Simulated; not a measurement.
# Rh4, PBE: a self-consistent calculation at fixed positions

Program: an electronic-structure code (development build), plane waves with its own PAW datasets. The cell is disordered. It was generated, and needn't be a real material.

## Input

Lengths are in Å, energies in eV and positions fractional. Keys for the starting density, mixing and convergence are left out.

```yaml
crystal:
  lattice:
    - [4.599435, 0.055629, -0.280074]
    - [0.447172, 3.546465, 0.038668]
    - [-0.123684, 0.456111, 4.20926]
  atoms:
    - { symbol: Rh, position: [0.228104, 0.309427, 0.717835] }
    - { symbol: Rh, position: [0.726518, 0.654896, 0.903643] }
    - { symbol: Rh, position: [0.182082, 0.861391, 0.238933] }
    - { symbol: Rh, position: [0.715099, 0.22098, 0.442305] }
kpoints:
  mp_grid: { grid: [4, 5, 4], shift: [0.0, 0.5, 0.0] }
magnetization:
  spin_polarized: false
scf:
  occupations: { method: fermi_dirac }
  lower_state_search: "off"
hamiltonian:
  pseudopotentials: { kind: paw }
  xc: pbe
basis:
  ecutwfc: 420
```

## Result

- Free energy: -25609.2530 eV per cell, -6402.3133 eV per atom (its zero depends on the PAW datasets)
- Energy extrapolated to zero smearing: -25609.1100 eV per cell
- Valence electrons: 68
- k-points at the start of the run: 42
- Spin: not polarised

Electrons near each atom are the smooth valence density's integral over a sphere (radii in Å: Rh 1.40). The spheres may overlap, only waves up to 11 Å⁻¹ are summed, and the values aren't ionic charges.

| Atom | Electrons |
|---|---|
| Rh 1 | 16.13 |
| Rh 2 | 16.07 |
| Rh 3 | 16.05 |
| Rh 4 | 16.15 |

Long-wave Fourier components of the smooth valence density, as its integral over the cell times exp(-iG·r), in electrons:

| h k l | d, Å | Re | Im |
|---|---|---|---|
| 1 0 0 | 4.540 | 2.58 | 0.88 |
| 0 0 1 | 4.185 | -3.23 | 2.60 |
| 0 1 0 | 3.513 | -1.22 | -3.85 |
| 1 0 -1 | 3.253 | 2.72 | 3.66 |
| 1 1 0 | 3.001 | 1.88 | -3.46 |
| 1 0 1 | 2.927 | -0.77 | -2.59 |
| 0 1 1 | 2.877 | 3.50 | 4.66 |
| 1 -1 0 | 2.599 | 3.21 | -8.28 |
| 0 1 -1 | 2.536 | -12.4 | 29.1 |
| 1 1 1 | 2.486 | -10.4 | -32.3 |
| 1 1 -1 | 2.394 | -10.4 | 14.1 |
| 1 -1 -1 | 2.379 | 22.0 | -22.2 |
| 2 0 0 | 2.270 | -27.7 | -13.8 |
| 0 0 2 | 2.092 | -5.74 | 7.56 |

This state isn't known to be the ground state.
